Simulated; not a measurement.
# P4Cs4Mn2, r2SCAN: a self-consistent calculation at fixed positions

Program: an electronic-structure code (development build), plane waves with its own PAW datasets. The cell is a known structure type with other elements put in, then strained and with its atoms displaced. It was generated, and needn't be a real material.

## Input

Lengths are in Å, energies in eV and positions fractional. Keys for the starting density, mixing and convergence are left out.

```yaml
crystal:
  lattice:
    - [-0.007189, 0.001437, 6.72663]
    - [7.383847, -0.01238, -0.007878]
    - [3.683754, 7.01722, -3.365757]
  atoms:
    - { symbol: P, position: [0.862541, 0.297096, 0.773876] }
    - { symbol: P, position: [0.089486, 0.718385, 0.197768] }
    - { symbol: P, position: [0.621403, 0.090806, 0.225279] }
    - { symbol: P, position: [0.408751, 0.94734, 0.763815] }
    - { symbol: Cs, position: [0.13647, 0.163722, 0.308122] }
    - { symbol: Cs, position: [0.879819, 0.807628, 0.740831] }
    - { symbol: Cs, position: [0.363847, 0.463205, 0.738444] }
    - { symbol: Cs, position: [0.614046, 0.541944, 0.284898] }
    - { symbol: Mn, position: [0.271406, 0.994457, 0.011565] }
    - { symbol: Mn, position: [0.745996, 0.986418, 0.017953] }
kpoints:
  mp_grid: { grid: [3, 3, 3], shift: [0.5, 0.5, 0.5] }
magnetization:
  spin_polarized: false
scf:
  occupations: { method: fermi_dirac, width: 0.0109 }
  lower_state_search: "off"
hamiltonian:
  pseudopotentials: { kind: paw }
  xc: r2scan
basis:
  ecutwfc: 500
```

## Result

- Free energy: -33585.1411 eV per cell, -3358.5141 eV per atom (its zero depends on the PAW datasets)
- Energy extrapolated to zero smearing: -33585.1373 eV per cell
- Valence electrons: 86
- k-points at the start of the run: 14
- Spin: not polarised

Electrons near each atom are the smooth valence density's integral over a sphere (radii in Å: P 1.39, Cs 1.40, Mn 1.40). The spheres may overlap, only waves up to 11 Å⁻¹ are summed, and the values aren't ionic charges.

| Atom | Electrons |
|---|---|
| P 1 | 4.12 |
| P 2 | 4.26 |
| P 3 | 4.22 |
| P 4 | 4.21 |
| Cs 5 | 6.71 |
| Cs 6 | 6.71 |
| Cs 7 | 6.70 |
| Cs 8 | 6.70 |
| Mn 9 | 13.93 |
| Mn 10 | 14.07 |

Long-wave Fourier components of the smooth valence density, as the integral over the cell of the density times exp(-iG·r), in electrons:

| h k l | d, Å | Re | Im |
|---|---|---|---|
| 0 0 1 | 7.024 | 25.7 | -1.72 |
| 0 1 0 | 6.545 | 25.5 | 1.59 |
| 0 1 1 | 6.527 | 24.0 | 0.00 |
| 1 0 0 | 6.068 | -2.59 | 0.55 |
| 1 0 -1 | 6.066 | -2.23 | 0.66 |
| 1 -1 -1 | 4.978 | -3.14 | 0.94 |
| 1 1 0 | 4.967 | -0.68 | 1.13 |
| 1 -1 0 | 4.066 | 5.22 | -1.52 |
| 1 1 -1 | 4.059 | 3.58 | 3.71 |
| 1 -1 -2 | 4.056 | -7.01 | -3.55 |
| 1 1 1 | 4.052 | -8.21 | 1.43 |
| 0 1 -1 | 3.961 | 26.9 | 5.65 |
| 0 1 2 | 3.949 | 29.1 | -3.44 |
| 1 0 1 | 3.844 | -1.26 | 0.95 |

This state isn't known to be the ground state. Spin polarisation was switched off, and a magnetic state may lie much lower.
